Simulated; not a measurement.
# Na6O5Pb, PBE: a self-consistent calculation at fixed positions

Program: an electronic-structure code (development build), plane waves with its own PAW datasets. The cell is a slab in vacuum. It was generated, and needn't be a real material.

## Input

Lengths are in Å, energies in eV and positions fractional. Keys for the starting density, mixing and convergence are left out.

```yaml
crystal:
  lattice:
    - [6.275616, 0.0, 0.0]
    - [-2.638649, 5.033303, 0.0]
    - [0.0, 0.0, 21.10135301]
  atoms:
    - { symbol: Na, position: [0.581975, 0.864374, 0.59680751] }
    - { symbol: Na, position: [0.001196, 0.552756, 0.44336591] }
    - { symbol: Na, position: [0.39554, 0.26477, 0.59629012] }
    - { symbol: Na, position: [0.995645, 0.059739, 0.48160298] }
    - { symbol: O, position: [0.283662, 0.226849, 0.40281777] }
    - { symbol: O, position: [0.268675, 0.703398, 0.52467705] }
    - { symbol: O, position: [0.726388, 0.443033, 0.52359757] }
    - { symbol: O, position: [0.724627, 0.930426, 0.40309881] }
    - { symbol: O, position: [0.994493, 0.015728, 0.59718223] }
    - { symbol: Na, position: [0.49804, 0.073901, 0.46118667] }
    - { symbol: Na, position: [0.493379, 0.573199, 0.4634943] }
    - { symbol: Pb, position: [0.992787, 0.628352, 0.59321929] }
kpoints:
  mp_grid: { grid: [3, 4, 1], shift: [0.5, 0.0, 0.0] }
magnetization:
  spin_polarized: false
scf:
  occupations: { method: fermi_dirac }
  lower_state_search: "off"
hamiltonian:
  pseudopotentials: { kind: paw }
  xc: pbe
efield:
  axis: 3
  dipole_correction: true
  amplitude: -0.281
basis:
  ecutwfc: 420
```

## Result

- Free energy: -23658.2827 eV per cell, -1971.5236 eV per atom (its zero depends on the PAW datasets)
- Energy extrapolated to zero smearing: -23658.0922 eV per cell
- Valence electrons: 98
- k-points at the start of the run: 7
- Spin: not polarised

Electrons near each atom are the smooth valence density's integral over a sphere (radii in Å: Na 1.40, O 0.95, Pb 1.40). The spheres may overlap, only waves up to 11 Å⁻¹ are summed, and the values aren't ionic charges.

| Atom | Electrons |
|---|---|
| Na 1 | 8.32 |
| Na 2 | 8.31 |
| Na 3 | 8.33 |
| Na 4 | 8.41 |
| O 5 | 5.35 |
| O 6 | 5.61 |
| O 7 | 5.62 |
| O 8 | 5.35 |
| O 9 | 5.55 |
| Na 10 | 8.50 |
| Na 11 | 8.58 |
| Pb 12 | 12.20 |

Long-wave Fourier components of the smooth valence density, as the integral over the cell of the density times exp(-iG·r), in electrons:

| h k l | d, Å | Re | Im |
|---|---|---|---|
| 0 0 1 | 21.101 | -87.1 | 7.77 |
| 0 0 2 | 10.551 | 58.8 | -10.8 |
| 0 0 3 | 7.034 | -24.0 | 6.90 |
| 1 0 0 | 5.558 | 0.40 | -0.45 |
| 1 0 1 | 5.375 | 0.18 | 3.73 |
| 1 0 -1 | 5.375 | 0.01 | -2.92 |
| 0 0 4 | 5.275 | -5.67 | 2.78 |
| 1 -1 0 | 5.087 | 2.45 | -4.47 |
| 0 1 0 | 5.033 | 1.49 | 5.16 |
| 1 -1 1 | 4.945 | 3.58 | 2.30 |
| 1 -1 -1 | 4.945 | -6.10 | 5.67 |
| 1 0 2 | 4.918 | -1.35 | -5.44 |
| 1 0 -2 | 4.918 | -1.03 | 4.89 |
| 0 1 1 | 4.896 | -5.11 | -5.85 |

This state isn't known to be the ground state.
